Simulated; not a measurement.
# OBNH2, r2SCAN: a self-consistent calculation at fixed positions

Program: an electronic-structure code (development build), plane waves with its own PAW datasets. The system is an isolated atom, molecule or cluster in a periodic box.

## Input

Lengths are in Å, energies in eV and positions fractional. Keys for the starting density, mixing and convergence are left out.

```yaml
crystal:
  lattice:
    - [8.975267, 0.0, 0.0]
    - [0.0, 10.228596, 0.0]
    - [0.0, 0.0, 9.660747]
  atoms:
    - { symbol: O, position: [0.51226376, 0.362777711, 0.404703523] }
    - { symbol: B, position: [0.543279987, 0.463744554, 0.525184402] }
    - { symbol: "N", position: [0.586563086, 0.551765929, 0.615898544] }
    - { symbol: H, position: [0.413436914, 0.383218914, 0.384101456] }
    - { symbol: H, position: [0.584354124, 0.637222289, 0.592549414] }
kpoints:
  mp_grid: { grid: [1, 1, 1], shift: [0.0, 0.0, 0.0] }
magnetization:
  spin_polarized: false
scf:
  occupations: { method: gaussian, width: 0.0665 }
  lower_state_search: "off"
hamiltonian:
  pseudopotentials: { kind: paw }
  xc: r2scan
basis:
  ecutwfc: 500
```

## Result

- Free energy: -1140.4693 eV per cell, -228.0939 eV per atom (its zero depends on the PAW datasets)
- Energy extrapolated to zero smearing: -1140.4693 eV per cell
- Valence electrons: 16
- k-points at the start of the run: 1
- Spin: not polarised

Electrons near each atom are the smooth valence density's integral over a sphere (radii in Å: O 0.95, B 1.15, N 1.02, H 0.66). The spheres may overlap, only waves up to 11 Å⁻¹ are summed, and the values aren't ionic charges.

| Atom | Electrons |
|---|---|
| O 1 | 5.85 |
| B 2 | 3.61 |
| N 3 | 5.38 |
| H 4 | 1.14 |
| H 5 | 1.18 |

Long-wave Fourier components of the smooth valence density, as its integral over the cell times exp(-iG·r), in electrons:

| h k l | d, Å | Re | Im |
|---|---|---|---|
| 0 1 0 | 10.229 | -12.4 | -3.41 |
| 0 0 1 | 9.661 | -12.5 | 0.38 |
| 1 0 0 | 8.975 | -14.1 | 3.84 |
| 0 1 1 | 7.023 | 5.52 | 1.55 |
| 0 1 -1 | 7.023 | 13.8 | 4.20 |
| 1 1 0 | 6.746 | 9.99 | 0.14 |
| 1 -1 0 | 6.746 | 11.7 | -6.84 |
| 1 0 1 | 6.575 | 9.11 | -2.72 |
| 1 0 -1 | 6.575 | 13.0 | -3.10 |
| 1 1 1 | 5.531 | -2.36 | -0.34 |
| 1 1 -1 | 5.531 | -13.4 | -0.44 |
| 1 -1 1 | 5.531 | -11.1 | 6.92 |
| 1 -1 -1 | 5.531 | -7.06 | 3.98 |
| 0 2 0 | 5.114 | 4.70 | 3.37 |

This state isn't known to be the ground state.
